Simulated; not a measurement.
# Sr3SiF6, PBE: a self-consistent calculation at fixed positions

Program: an electronic-structure code (development build), plane waves with its own PAW datasets. The cell is disordered. It was generated, and needn't be a real material.

## Input

Lengths are in Å, energies in eV and positions fractional. Keys for the starting density, mixing and convergence are left out.

```yaml
crystal:
  lattice:
    - [5.409923, 0.456502, 0.598937]
    - [0.475889, 5.904461, -0.053603]
    - [-0.218906, -0.790007, 4.966742]
  atoms:
    - { symbol: Sr, position: [0.400501, 0.003144, 0.358778] }
    - { symbol: Sr, position: [0.604206, 0.454073, 0.757814] }
    - { symbol: Sr, position: [0.910108, 0.911151, 0.77836] }
    - { symbol: Si, position: [0.079275, 0.489351, 0.991165] }
    - { symbol: F, position: [0.878054, 0.933474, 0.284871] }
    - { symbol: F, position: [0.013314, 0.258182, 0.229408] }
    - { symbol: F, position: [0.362271, 0.856625, 0.859294] }
    - { symbol: F, position: [0.450269, 0.106362, 0.882795] }
    - { symbol: F, position: [0.008626, 0.495475, 0.504959] }
    - { symbol: F, position: [0.776053, 0.678528, 0.349385] }
kpoints:
  mp_grid: { grid: [4, 3, 4], shift: [0.5, 0.0, 0.5] }
magnetization:
  spin_polarized: false
scf:
  occupations: { method: fermi_dirac }
  lower_state_search: "off"
hamiltonian:
  pseudopotentials: { kind: paw }
  xc: pbe
basis:
  ecutwfc: 420
```

## Result

- Free energy: -16117.5439 eV per cell, -1611.7544 eV per atom (its zero depends on the PAW datasets)
- Energy extrapolated to zero smearing: -16117.4903 eV per cell
- Valence electrons: 76
- k-points at the start of the run: 24
- Spin: not polarised

Electrons near each atom are the smooth valence density's integral over a sphere (radii in Å: Sr 1.40, Si 1.40, F 0.96). The spheres may overlap, only waves up to 11 Å⁻¹ are summed, and the values aren't ionic charges.

| Atom | Electrons |
|---|---|
| Sr 1 | 8.01 |
| Sr 2 | 8.14 |
| Sr 3 | 8.11 |
| Si 4 | 3.04 |
| F 5 | 6.75 |
| F 6 | 6.72 |
| F 7 | 6.80 |
| F 8 | 6.80 |
| F 9 | 6.72 |
| F 10 | 6.76 |

Long-wave Fourier components of the smooth valence density, as its integral over the cell times exp(-iG·r), in electrons:

| h k l | d, Å | Re | Im |
|---|---|---|---|
| 0 1 0 | 5.750 | 9.31 | 4.57 |
| 1 0 0 | 5.372 | 5.22 | 6.03 |
| 0 0 1 | 4.945 | -2.16 | 0.30 |
| 1 1 0 | 4.317 | -13.7 | -5.22 |
| 0 1 -1 | 4.135 | 9.12 | -0.87 |
| 1 0 1 | 3.796 | -4.39 | -20.2 |
| 1 -1 0 | 3.625 | -1.34 | -6.62 |
| 1 0 -1 | 3.499 | -12.8 | 7.15 |
| 0 1 1 | 3.455 | 5.87 | -5.95 |
| 1 1 -1 | 3.370 | 11.4 | -10.4 |
| 1 -1 1 | 3.191 | 7.94 | -4.63 |
| 1 1 1 | 3.146 | 3.69 | 9.65 |
| 0 2 0 | 2.875 | 11.4 | 6.78 |
| 1 2 0 | 2.740 | -1.96 | 6.37 |

This state isn't known to be the ground state.
